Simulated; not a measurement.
# SrHGeCo, LDA: a self-consistent calculation at fixed positions

Program: an electronic-structure code (development build), plane waves with its own PAW datasets. The cell is a known structure type with other elements put in, at an estimated volume. It was generated, and needn't be a real material.

## Input

Lengths are in Å, energies in eV and positions fractional. Keys for the starting density, mixing and convergence are left out.

```yaml
crystal:
  lattice:
    - [4.04307543, 0.0, 0.0]
    - [-2.02153771, 3.50140986, 0.0]
    - [0.0, 0.0, 4.75840118]
  atoms:
    - { symbol: Sr, position: [0.0, 0.0, 0.0] }
    - { symbol: H, position: [0.6667, 0.3333, 0.9056] }
    - { symbol: Ge, position: [0.3333, 0.6667, 0.4402] }
    - { symbol: Co, position: [0.6667, 0.3333, 0.5585], spin: 3, spin_axis: [1.0, 0.0, 0.0] }
kpoints:
  mp_grid: { grid: [5, 5, 4], shift: [0.0, 0.0, 0.0] }
magnetization:
  noncollinear: true
  spin_orbit: false
  spin_spiral: { q: [0.0, 0.0, 0.0] }
scf:
  occupations: { method: methfessel_paxton, width: 0.0138 }
hamiltonian:
  pseudopotentials: { kind: paw }
  xc: lda
basis:
  ecutwfc: 420
```

## Result

- Free energy: -12739.7784 eV per cell, -3184.9446 eV per atom (its zero depends on the PAW datasets)
- Energy extrapolated to zero smearing: -12739.7784 eV per cell
- Valence electrons: 42
- k-points at the start of the run: 33
- Spin: spinor wavefunctions

Electrons near each atom are the smooth valence density's integral over a sphere (radii in Å: Sr 1.40, H 0.66, Ge 1.40, Co 1.39). The spheres may overlap, only waves up to 11 Å⁻¹ are summed, and the values aren't ionic charges. The spin moments are the program's own, under a smooth weight round each atom that overlaps its neighbours', so an atom can show some of a neighbour's spin and they needn't add up to the total. Each is in the spiral's frame at its atom.

| Atom | Electrons | Spin moment (x, y, z), μB |
|---|---|---|
| Sr 1 | 8.15 | 0.00, 0.00, 0.00 |
| H 2 | 0.67 | -0.01, 0.00, 0.00 |
| Ge 3 | 13.01 | 0.00, 0.00, 0.00 |
| Co 4 | 16.73 | -0.03, 0.00, 0.00 |

Long-wave Fourier components of the smooth valence density, as its integral over the cell times exp(-iG·r), in electrons:

| h k l | d, Å | Re | Im |
|---|---|---|---|
| 0 0 1 | 4.758 | -17.3 | 1.51 |
| 1 0 0 | 3.501 | -6.91 | 3.35 |
| 0 1 0 | 3.501 | -6.91 | -3.35 |
| 1 -1 0 | 3.501 | -6.92 | -3.35 |
| 1 0 1 | 2.820 | 6.94 | -2.50 |
| 1 0 -1 | 2.820 | 21.1 | -1.16 |
| 0 1 1 | 2.820 | 21.1 | 1.16 |
| 0 1 -1 | 2.820 | 6.94 | 2.50 |
| 1 -1 1 | 2.820 | 21.1 | 1.16 |
| 1 -1 -1 | 2.820 | 6.95 | 2.50 |
| 0 0 2 | 2.379 | 17.6 | -1.09 |
| 1 1 0 | 2.022 | 19.7 | 0.00 |
| 2 -1 0 | 2.022 | 19.7 | 0.00 |
| 1 -2 0 | 2.022 | 19.7 | 0.00 |

This state isn't known to be the ground state.
